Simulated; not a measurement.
# ZrK2B2F6, r2SCAN: a self-consistent calculation at fixed positions

Program: an electronic-structure code (development build), plane waves with its own PAW datasets. The cell is a known structure type with other elements put in, then strained and with its atoms displaced. It was generated, and needn't be a real material.

## Input

Lengths are in Å, energies in eV and positions fractional. Keys for the starting density, mixing and convergence are left out.

```yaml
crystal:
  lattice:
    - [2.677153, 4.692996, 0.231471]
    - [-2.722142, 4.718971, 0.156879]
    - [0.097443, -2.889498, 5.698458]
  atoms:
    - { symbol: Zr, position: [0.009329, 0.983565, 0.998425] }
    - { symbol: K, position: [0.208533, 0.211949, 0.619733] }
    - { symbol: K, position: [0.795964, 0.789235, 0.366865] }
    - { symbol: B, position: [0.418445, 0.394013, 0.206811] }
    - { symbol: B, position: [0.590177, 0.602179, 0.797813] }
    - { symbol: F, position: [0.241425, 0.259124, 0.211065] }
    - { symbol: F, position: [0.693372, 0.246821, 0.211537] }
    - { symbol: F, position: [0.265761, 0.702931, 0.223445] }
    - { symbol: F, position: [0.310818, 0.735921, 0.789202] }
    - { symbol: F, position: [0.760119, 0.737268, 0.792227] }
    - { symbol: F, position: [0.737022, 0.29451, 0.790205] }
kpoints:
  mp_grid: { grid: [4, 4, 3], shift: [0.0, 0.5, 0.0] }
magnetization:
  spin_polarized: false
scf:
  occupations: { method: gaussian, width: 0.042 }
  lower_state_search: "off"
hamiltonian:
  pseudopotentials: { kind: paw }
  xc: r2scan
basis:
  ecutwfc: 500
```

## Result

- Free energy: -12446.7176 eV per cell, -1131.5198 eV per atom (its zero depends on the PAW datasets)
- Energy extrapolated to zero smearing: -12446.7147 eV per cell
- Valence electrons: 78
- k-points at the start of the run: 24
- Spin: not polarised

Electrons near each atom are the smooth valence density's integral over a sphere (radii in Å: Zr 1.40, K 1.40, B 1.15, F 0.96). The spheres may overlap, only waves up to 11 Å⁻¹ are summed, and the values aren't ionic charges.

| Atom | Electrons |
|---|---|
| Zr 1 | 10.47 |
| K 2 | 7.90 |
| K 3 | 7.91 |
| B 4 | 5.30 |
| B 5 | 5.29 |
| F 6 | 6.84 |
| F 7 | 6.98 |
| F 8 | 6.89 |
| F 9 | 6.99 |
| F 10 | 6.86 |
| F 11 | 6.87 |

Long-wave Fourier components of the smooth valence density, as its integral over the cell times exp(-iG·r), in electrons:

| h k l | d, Å | Re | Im |
|---|---|---|---|
| 0 0 1 | 5.811 | 9.77 | -0.50 |
| 1 0 0 | 4.575 | 3.69 | -0.42 |
| 0 1 0 | 4.560 | 3.53 | 0.76 |
| 1 1 -1 | 4.439 | 4.31 | -0.01 |
| 1 1 0 | 4.285 | 9.62 | 0.95 |
| 0 1 -1 | 4.109 | 9.44 | 1.58 |
| 1 0 -1 | 3.998 | 9.28 | 0.61 |
| 1 0 1 | 3.293 | -2.63 | 0.48 |
| 0 1 1 | 3.224 | -2.06 | 0.02 |
| 1 1 -2 | 3.068 | -2.38 | -1.54 |
| 1 1 1 | 2.918 | 24.4 | 0.57 |
| 0 0 2 | 2.905 | -24.1 | 1.22 |
| 0 1 -2 | 2.778 | 25.4 | 0.11 |
| 1 2 -1 | 2.720 | 7.34 | 0.40 |

This state isn't known to be the ground state.
